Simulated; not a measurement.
# SrFe2Sb2, a composed functional: a self-consistent calculation at fixed positions

Program: an electronic-structure code (development build), plane waves with its own PAW datasets. The cell is a known structure type with other elements put in, then strained and with its atoms displaced. It was generated, and needn't be a real material.

## Input

Lengths are in Å, energies in eV and positions fractional. Keys for the starting density, mixing and convergence are left out.

```yaml
crystal:
  lattice:
    - [-2.915497, 2.922892, 0.000379]
    - [0.002265, 2.926025, 6.456011]
    - [2.88571, 2.892776, 0.015947]
  atoms:
    - { symbol: Sr, position: [0.000721, 0.98842, 0.991337] }
    - { symbol: Fe, position: [0.764299, 0.486306, 0.251416] }
    - { symbol: Fe, position: [0.256553, 0.499132, 0.757172] }
    - { symbol: Sb, position: [0.636052, 0.719924, 0.648453] }
    - { symbol: Sb, position: [0.370156, 0.285326, 0.362122] }
kpoints:
  mp_grid: { grid: [5, 3, 5], shift: [0.5, 0.5, 0.0] }
magnetization:
  spin_polarized: false
scf:
  occupations: { method: fermi_dirac }
  lower_state_search: "off"
hamiltonian:
  pseudopotentials: { kind: paw }
  xc: { exchange: rpbe, correlation: lyp }
basis:
  ecutwfc: 420
```

## Result

- Free energy: -25500.3946 eV per cell, -5100.0789 eV per atom (its zero depends on the PAW datasets)
- Energy extrapolated to zero smearing: -25500.3041 eV per cell
- Valence electrons: 72
- k-points at the start of the run: 38
- Spin: not polarised

Electrons near each atom are the smooth valence density's integral over a sphere (radii in Å: Sr 1.40, Fe 1.40, Sb 1.40). The spheres may overlap, only waves up to 11 Å⁻¹ are summed, and the values aren't ionic charges.

| Atom | Electrons |
|---|---|
| Sr 1 | 8.05 |
| Fe 2 | 15.90 |
| Fe 3 | 15.89 |
| Sb 4 | 13.44 |
| Sb 5 | 13.50 |

Long-wave Fourier components of the smooth valence density, as its integral over the cell times exp(-iG·r), in electrons:

| h k l | d, Å | Re | Im |
|---|---|---|---|
| 0 1 0 | 6.448 | -26.9 | -0.67 |
| 1 1 0 | 3.932 | -6.28 | 0.87 |
| 1 0 0 | 3.932 | -7.83 | 0.22 |
| 0 1 1 | 3.904 | -9.34 | 1.43 |
| 0 0 1 | 3.886 | -6.91 | 0.77 |
| 0 2 0 | 3.224 | 11.2 | 3.49 |
| 1 2 0 | 2.978 | 19.3 | -0.24 |
| 1 -1 0 | 2.977 | 18.3 | -0.22 |
| 0 2 1 | 2.973 | 22.2 | 0.02 |
| 0 1 -1 | 2.950 | 20.6 | 0.37 |
| 1 1 1 | 2.908 | -0.78 | 0.40 |
| 1 0 -1 | 2.901 | -0.75 | 0.85 |
| 1 2 1 | 2.656 | 21.3 | 1.07 |
| 1 -1 -1 | 2.651 | 22.8 | -2.37 |

This state isn't known to be the ground state.
